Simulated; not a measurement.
# Sr2Hg2Sn2S8, PBE: a self-consistent calculation at fixed positions

Program: an electronic-structure code (development build), plane waves with its own PAW datasets. The cell is a known structure type with other elements put in, at an estimated volume. It was generated, and needn't be a real material.

## Input

Lengths are in Å, energies in eV and positions fractional. Keys for the starting density, mixing and convergence are left out.

```yaml
crystal:
  lattice:
    - [-10.450836, 0.0, 0.0]
    - [0.0, -5.160876, 3.237217]
    - [0.0, 5.160876, 3.237217]
  atoms:
    - { symbol: Sr, position: [0.0, 0.0, 0.0] }
    - { symbol: Sr, position: [0.5, 0.0, 0.0] }
    - { symbol: Hg, position: [0.25, 0.61211, 0.27383] }
    - { symbol: Hg, position: [0.75, 0.27383, 0.61211] }
    - { symbol: Sn, position: [0.25, 0.2701, 0.7057] }
    - { symbol: Sn, position: [0.75, 0.7057, 0.2701] }
    - { symbol: S, position: [0.5834, 0.9133, 0.4641] }
    - { symbol: S, position: [0.4166, 0.4641, 0.9133] }
    - { symbol: S, position: [0.9166, 0.9133, 0.4641] }
    - { symbol: S, position: [0.0834, 0.4641, 0.9133] }
    - { symbol: S, position: [0.25, 0.9147, 0.7091] }
    - { symbol: S, position: [0.75, 0.7091, 0.9147] }
    - { symbol: S, position: [0.25, 0.1958, 0.3282] }
    - { symbol: S, position: [0.75, 0.3282, 0.1958] }
kpoints:
  mp_grid: { grid: [2, 4, 4], shift: [0.0, 0.0, 0.0] }
magnetization:
  spin_polarized: false
scf:
  occupations: { method: fermi_dirac, width: 0.0901 }
  lower_state_search: "off"
hamiltonian:
  pseudopotentials: { kind: paw }
  xc: pbe
basis:
  ecutwfc: 420
```

## Result

- Free energy: -53987.3380 eV per cell, -3856.2384 eV per atom (its zero depends on the PAW datasets)
- Energy extrapolated to zero smearing: -53987.3380 eV per cell
- Valence electrons: 136
- k-points at the start of the run: 14
- Spin: not polarised

Electrons near each atom are the smooth valence density's integral over a sphere (radii in Å: Sr 1.40, Hg 1.40, Sn 1.40, S 1.32). The spheres may overlap, only waves up to 11 Å⁻¹ are summed, and the values aren't ionic charges.

| Atom | Electrons |
|---|---|
| Sr 1 | 7.96 |
| Sr 2 | 7.96 |
| Hg 3 | 18.56 |
| Hg 4 | 18.56 |
| Sn 5 | 13.23 |
| Sn 6 | 13.23 |
| S 7 | 5.51 |
| S 8 | 5.51 |
| S 9 | 5.51 |
| S 10 | 5.51 |
| S 11 | 5.57 |
| S 12 | 5.57 |
| S 13 | 5.56 |
| S 14 | 5.56 |

Long-wave Fourier components of the smooth valence density, as its integral over the cell times exp(-iG·r), in electrons:

| h k l | d, Å | Re | Im |
|---|---|---|---|
| 0 0 1 | 5.485 | -4.13 | -5.01 |
| 0 1 0 | 5.485 | -4.13 | -5.01 |
| 2 0 0 | 5.225 | -50.9 | 0.00 |
| 0 1 -1 | 5.161 | -32.6 | 0.00 |
| 1 0 1 | 4.856 | 0.08 | -8.04 |
| 1 0 -1 | 4.856 | -0.08 | -8.04 |
| 1 1 0 | 4.856 | -0.08 | 8.04 |
| 1 -1 0 | 4.856 | 0.08 | 8.04 |
| 1 1 -1 | 4.627 | -18.1 | 0.00 |
| 1 -1 1 | 4.627 | 18.1 | 0.00 |
| 2 0 1 | 3.783 | 26.6 | 7.68 |
| 2 0 -1 | 3.783 | 26.6 | -7.68 |
| 2 1 0 | 3.783 | 26.6 | 7.68 |
| 2 -1 0 | 3.783 | 26.6 | -7.68 |

This state isn't known to be the ground state.
